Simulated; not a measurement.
# Si2Se2Hf2, a composed functional: a self-consistent calculation at fixed positions

Program: an electronic-structure code (development build), plane waves with its own PAW datasets. The cell is a known structure type with other elements put in, at an estimated volume. It was generated, and needn't be a real material.

## Input

Lengths are in Å, energies in eV and positions fractional. Keys for the starting density, mixing and convergence are left out.

```yaml
crystal:
  lattice:
    - [3.737127, 0.0, 0.0]
    - [0.0, 3.737127, 0.0]
    - [0.0, 0.0, 8.620965]
  atoms:
    - { symbol: Si, position: [0.0, 0.0, 0.0] }
    - { symbol: Si, position: [0.5, 0.5, 0.0] }
    - { symbol: Se, position: [0.5, 0.0, 0.6219] }
    - { symbol: Se, position: [0.0, 0.5, 0.3781] }
    - { symbol: Hf, position: [0.5, 0.0, 0.2574] }
    - { symbol: Hf, position: [0.0, 0.5, 0.7426] }
kpoints:
  mp_grid: { grid: [5, 5, 2], shift: [0.5, 0.5, 0.0] }
magnetization:
  spin_polarized: false
scf:
  occupations: { method: gaussian, width: 0.0869 }
  lower_state_search: "off"
hamiltonian:
  pseudopotentials: { kind: paw }
  xc: { exchange: slater, correlation: pbe }
basis:
  ecutwfc: 420
```

## Result

- Free energy: -42671.4596 eV per cell, -7111.9099 eV per atom (its zero depends on the PAW datasets)
- Energy extrapolated to zero smearing: -42671.4543 eV per cell
- Valence electrons: 92
- k-points at the start of the run: 12
- Spin: not polarised

Electrons near each atom are the smooth valence density's integral over a sphere (radii in Å: Si 1.40, Se 1.40, Hf 1.40). The spheres may overlap, only waves up to 11 Å⁻¹ are summed, and the values aren't ionic charges.

| Atom | Electrons |
|---|---|
| Si 1 | 3.31 |
| Si 2 | 3.31 |
| Se 3 | 15.02 |
| Se 4 | 15.02 |
| Hf 5 | 23.86 |
| Hf 6 | 23.86 |

Long-wave Fourier components of the smooth valence density, as its integral over the cell times exp(-iG·r), in electrons:

| h k l | d, Å | Re | Im |
|---|---|---|---|
| 0 0 1 | 8.621 | -17.2 | 0.00 |
| 0 0 2 | 4.311 | -36.3 | 0.00 |
| 0 1 1 | 3.429 | 0.00 | -21.2 |
| 0 1 -1 | 3.429 | 0.00 | 21.2 |
| 1 0 1 | 3.429 | 0.00 | 21.2 |
| 1 0 -1 | 3.429 | 0.00 | -21.2 |
| 0 0 3 | 2.874 | 20.2 | 0.00 |
| 0 1 2 | 2.824 | 0.00 | -17.8 |
| 0 1 -2 | 2.824 | 0.00 | 17.8 |
| 1 0 2 | 2.824 | 0.00 | 17.8 |
| 1 0 -2 | 2.824 | 0.00 | -17.8 |
| 1 1 0 | 2.643 | -50.1 | 0.00 |
| 1 -1 0 | 2.643 | -50.1 | 0.00 |
| 1 1 1 | 2.526 | 16.2 | 0.00 |

This state isn't known to be the ground state.
